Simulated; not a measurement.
# Tl3AgI4, PBE: a self-consistent calculation at fixed positions

Program: an electronic-structure code (development build), plane waves with its own PAW datasets. The cell is a crystal's, with a point defect. It was generated, and needn't be a real material.

## Input

Lengths are in Å, energies in eV and positions fractional. Keys for the starting density, mixing and convergence are left out.

```yaml
crystal:
  lattice:
    - [4.184671, 4.164279, -4.097283]
    - [-4.160706, 4.09743, 4.054399]
    - [4.160115, -0.00946, 4.063268]
  atoms:
    - { symbol: Tl, position: [0.009451, 0.013812, 0.993607] }
    - { symbol: Tl, position: [0.509567, 0.493475, 0.955124] }
    - { symbol: Ag, position: [0.755304, 0.302992, 0.507383] }
    - { symbol: Tl, position: [0.251169, 0.733054, 0.489562] }
    - { symbol: I, position: [0.232381, 0.224784, 0.51148] }
    - { symbol: I, position: [0.765547, 0.749535, 0.51819] }
    - { symbol: I, position: [0.507726, 0.024699, 0.015138] }
    - { symbol: I, position: [0.983136, 0.480598, 0.950617] }
kpoints:
  mp_grid: { grid: [3, 3, 3], shift: [0.5, 0.5, 0.0] }
magnetization:
  spin_polarized: false
scf:
  occupations: { method: fermi_dirac }
  lower_state_search: "off"
hamiltonian:
  pseudopotentials: { kind: paw }
  xc: pbe
basis:
  ecutwfc: 420
```

## Result

- Free energy: -71977.8185 eV per cell, -8997.2273 eV per atom (its zero depends on the PAW datasets)
- Energy extrapolated to zero smearing: -71977.8183 eV per cell
- Valence electrons: 126
- k-points at the start of the run: 14
- Spin: not polarised

Electrons near each atom are the smooth valence density's integral over a sphere (radii in Å: Tl 1.40, Ag 1.40, I 1.40). The spheres may overlap, only waves up to 11 Å⁻¹ are summed, and the values aren't ionic charges.

| Atom | Electrons |
|---|---|
| Tl 1 | 11.16 |
| Tl 2 | 11.16 |
| Ag 3 | 17.73 |
| Tl 4 | 11.13 |
| I 5 | 15.08 |
| I 6 | 15.08 |
| I 7 | 15.08 |
| I 8 | 15.08 |

Long-wave Fourier components of the smooth valence density, as its integral over the cell times exp(-iG·r), in electrons:

| h k l | d, Å | Re | Im |
|---|---|---|---|
| 1 0 0 | 6.778 | 3.56 | 8.49 |
| 0 1 0 | 6.705 | -4.57 | -10.7 |
| 1 -1 0 | 5.831 | -5.35 | -8.02 |
| 0 0 1 | 5.814 | -7.11 | 9.24 |
| 1 0 1 | 4.437 | -5.83 | -0.80 |
| 0 1 -1 | 4.428 | 3.74 | 7.96 |
| 1 0 -1 | 4.389 | -1.04 | -7.40 |
| 0 1 1 | 4.357 | 6.05 | -6.90 |
| 1 -1 1 | 4.166 | -8.43 | 5.99 |
| 1 1 0 | 4.131 | -8.72 | -8.48 |
| 1 -1 -1 | 4.069 | -9.33 | 1.11 |
| 2 -1 0 | 3.533 | 7.80 | -5.06 |
| 1 -2 0 | 3.502 | 11.4 | -6.12 |
| 2 0 0 | 3.389 | -5.77 | 0.17 |

This state isn't known to be the ground state.
